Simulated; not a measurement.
# La3As, r2SCAN +U: a self-consistent calculation at fixed positions

Program: an electronic-structure code (development build), plane waves with its own PAW datasets. The cell is a known structure type with other elements put in, then strained and with its atoms displaced. It was generated, and needn't be a real material.

## Input

Lengths are in Å, energies in eV and positions fractional. Keys for the starting density, mixing and convergence are left out.

```yaml
crystal:
  lattice:
    - [5.02164, 0.017994, 0.029951]
    - [0.017994, 5.0236, 0.008954]
    - [0.029951, 0.008954, 5.05419]
  atoms:
    - { symbol: La, position: [0.993197, 0.499799, 0.505132] }
    - { symbol: La, position: [0.496335, 0.998806, 0.50982] }
    - { symbol: La, position: [0.498531, 0.503734, 0.007595] }
    - { symbol: As, position: [0.983668, 0.999917, 0.003813] }
kpoints:
  mp_grid: { grid: [4, 4, 4], shift: [0.5, 0.0, 0.5] }
magnetization:
  spin_polarized: false
scf:
  occupations: { method: fermi_dirac, width: 0.0141 }
  lower_state_search: "off"
hamiltonian:
  pseudopotentials: { kind: paw }
  xc: r2scan
  hubbard:
    projectors: all-electron-ortho-atomic
    sites: [{ species: As, l: p, u_eff: 5.85 }]
basis:
  ecutwfc: 500
```

## Result

- Free energy: -23657.0750 eV per cell, -5914.2687 eV per atom (its zero depends on the PAW datasets)
- Energy extrapolated to zero smearing: -23657.0736 eV per cell
- Valence electrons: 48
- k-points at the start of the run: 32
- Spin: not polarised

Electrons near each atom are the smooth valence density's integral over a sphere (radii in Å: La 1.40, As 1.40). The spheres may overlap, only waves up to 11 Å⁻¹ are summed, and the values aren't ionic charges.

| Atom | Electrons |
|---|---|
| La 1 | 8.28 |
| La 2 | 8.27 |
| La 3 | 8.28 |
| As 4 | 14.02 |

Eigenvalues of the Hubbard occupation matrices (for one spin):

- As 4 4p: 0.66 0.67 0.67

Long-wave Fourier components of the smooth valence density, as its integral over the cell times exp(-iG·r), in electrons:

| h k l | d, Å | Re | Im |
|---|---|---|---|
| 0 0 1 | 5.054 | 5.52 | 0.04 |
| 0 1 0 | 5.024 | 5.50 | 0.23 |
| 1 0 0 | 5.021 | 5.45 | 1.42 |
| 1 0 1 | 3.583 | 6.26 | 0.83 |
| 0 1 1 | 3.569 | 6.30 | 0.22 |
| 1 1 0 | 3.564 | 6.24 | 0.71 |
| 0 1 -1 | 3.557 | 6.30 | -0.03 |
| 1 0 -1 | 3.541 | 6.23 | 1.19 |
| 1 -1 0 | 3.539 | 6.25 | 1.03 |
| 1 1 1 | 2.928 | 21.3 | 0.47 |
| 1 -1 1 | 2.907 | 21.0 | 0.58 |
| 1 1 -1 | 2.898 | 20.9 | 2.00 |
| 1 -1 -1 | 2.891 | 20.8 | 2.09 |
| 0 0 2 | 2.527 | 17.1 | -1.21 |

This state isn't known to be the ground state.
